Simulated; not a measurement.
# O14Li2Au2P2Be2Ge2, a composed functional: a self-consistent calculation at fixed positions

Program: an electronic-structure code (development build), plane waves with its own PAW datasets. The cell is a stack of two films. It was generated, and needn't be a real material.

## Input

Lengths are in Å, energies in eV and positions fractional. Keys for the starting density, mixing and convergence are left out.

```yaml
crystal:
  lattice:
    - [6.848646, -0.027924, -0.070039]
    - [0.020462, -4.803141, -0.023217]
    - [-0.081477, 0.036858, 7.999502]
  atoms:
    - { symbol: O, position: [0.028861, 0.711486, 0.113758] }
    - { symbol: O, position: [0.539952, 0.964636, 0.47628] }
    - { symbol: O, position: [0.544417, 0.61641, 0.13638] }
    - { symbol: O, position: [0.062805, 0.062997, 0.426115] }
    - { symbol: Li, position: [0.047409, 0.283751, 0.097141] }
    - { symbol: Li, position: [0.539602, 0.388972, 0.463422] }
    - { symbol: Au, position: [0.282921, 0.817843, 0.287901] }
    - { symbol: Au, position: [0.78661, 0.812932, 0.29363] }
    - { symbol: P, position: [0.058655, 0.344802, 0.486037] }
    - { symbol: P, position: [0.54339, 0.304886, 0.08159] }
    - { symbol: O, position: [0.246464, 0.511746, 0.414577] }
    - { symbol: O, position: [0.746994, 0.168983, 0.147218] }
    - { symbol: O, position: [0.348985, 0.196033, 0.142811] }
    - { symbol: O, position: [0.84254, 0.508806, 0.419007] }
    - { symbol: Be, position: [0.098757, 0.320224, 0.814376] }
    - { symbol: Be, position: [0.877172, 0.836542, 0.865654] }
    - { symbol: Ge, position: [0.413666, 0.832281, 0.876239] }
    - { symbol: Ge, position: [0.565187, 0.301869, 0.802672] }
    - { symbol: O, position: [0.974131, 0.613525, 0.643516] }
    - { symbol: O, position: [0.636074, 0.622428, 0.909602] }
    - { symbol: O, position: [0.829523, 0.202572, 0.768565] }
    - { symbol: O, position: [0.468166, 0.00136, 0.68253] }
    - { symbol: O, position: [0.352305, 0.505304, 0.772267] }
    - { symbol: O, position: [0.172139, 0.948102, 0.911338] }
kpoints:
  mp_grid: { grid: [3, 4, 3], shift: [0.5, 0.0, 0.0] }
magnetization:
  spin_polarized: false
scf:
  occupations: { method: fermi_dirac, width: 0.0643 }
  lower_state_search: "off"
hamiltonian:
  pseudopotentials: { kind: paw }
  xc: { exchange: r2scan, correlation: pbesol }
basis:
  ecutwfc: 500
```

## Result

- Free energy: -45054.2543 eV per cell, -1877.2606 eV per atom (its zero depends on the PAW datasets)
- Energy extrapolated to zero smearing: -45054.2274 eV per cell
- Valence electrons: 170
- k-points at the start of the run: 19
- Spin: not polarised

Electrons near each atom are the smooth valence density's integral over a sphere (radii in Å: O 0.95, Li 1.40, Au 1.40, P 1.39, Be 1.31, Ge 1.40). The spheres may overlap, only waves up to 11 Å⁻¹ are summed, and the values aren't ionic charges.

| Atom | Electrons |
|---|---|
| O 1 | 5.54 |
| O 2 | 5.45 |
| O 3 | 5.95 |
| O 4 | 5.99 |
| Li 5 | 2.87 |
| Li 6 | 2.80 |
| Au 7 | 18.08 |
| Au 8 | 18.14 |
| P 9 | 7.84 |
| P 10 | 8.32 |
| O 11 | 5.98 |
| O 12 | 5.86 |
| O 13 | 5.94 |
| O 14 | 5.91 |
| Be 15 | 1.58 |
| Be 16 | 1.43 |
| Ge 17 | 14.56 |
| Ge 18 | 14.74 |
| O 19 | 5.57 |
| O 20 | 5.89 |
| O 21 | 5.68 |
| O 22 | 5.77 |
| O 23 | 5.88 |
| O 24 | 5.73 |

Long-wave Fourier components of the smooth valence density, as its integral over the cell times exp(-iG·r), in electrons:

| h k l | d, Å | Re | Im |
|---|---|---|---|
| 0 0 1 | 7.998 | 4.89 | -13.6 |
| 1 0 0 | 6.847 | -21.9 | -2.42 |
| 1 0 -1 | 5.255 | -17.5 | 16.5 |
| 1 0 1 | 5.150 | -17.5 | -18.6 |
| 0 1 0 | 4.803 | 6.78 | 21.0 |
| 0 1 -1 | 4.135 | -21.9 | 6.58 |
| 0 1 1 | 4.101 | 24.6 | -9.54 |
| 0 0 2 | 3.999 | -26.9 | 27.3 |
| 1 1 0 | 3.947 | 7.02 | -4.28 |
| 1 -1 0 | 3.917 | -12.9 | -9.43 |
| 1 1 -1 | 3.567 | 14.2 | -13.4 |
| 1 -1 -1 | 3.523 | 2.10 | 5.42 |
| 1 1 1 | 3.513 | 18.2 | 0.14 |
| 1 -1 1 | 3.512 | 6.84 | -19.2 |

This state isn't known to be the ground state.
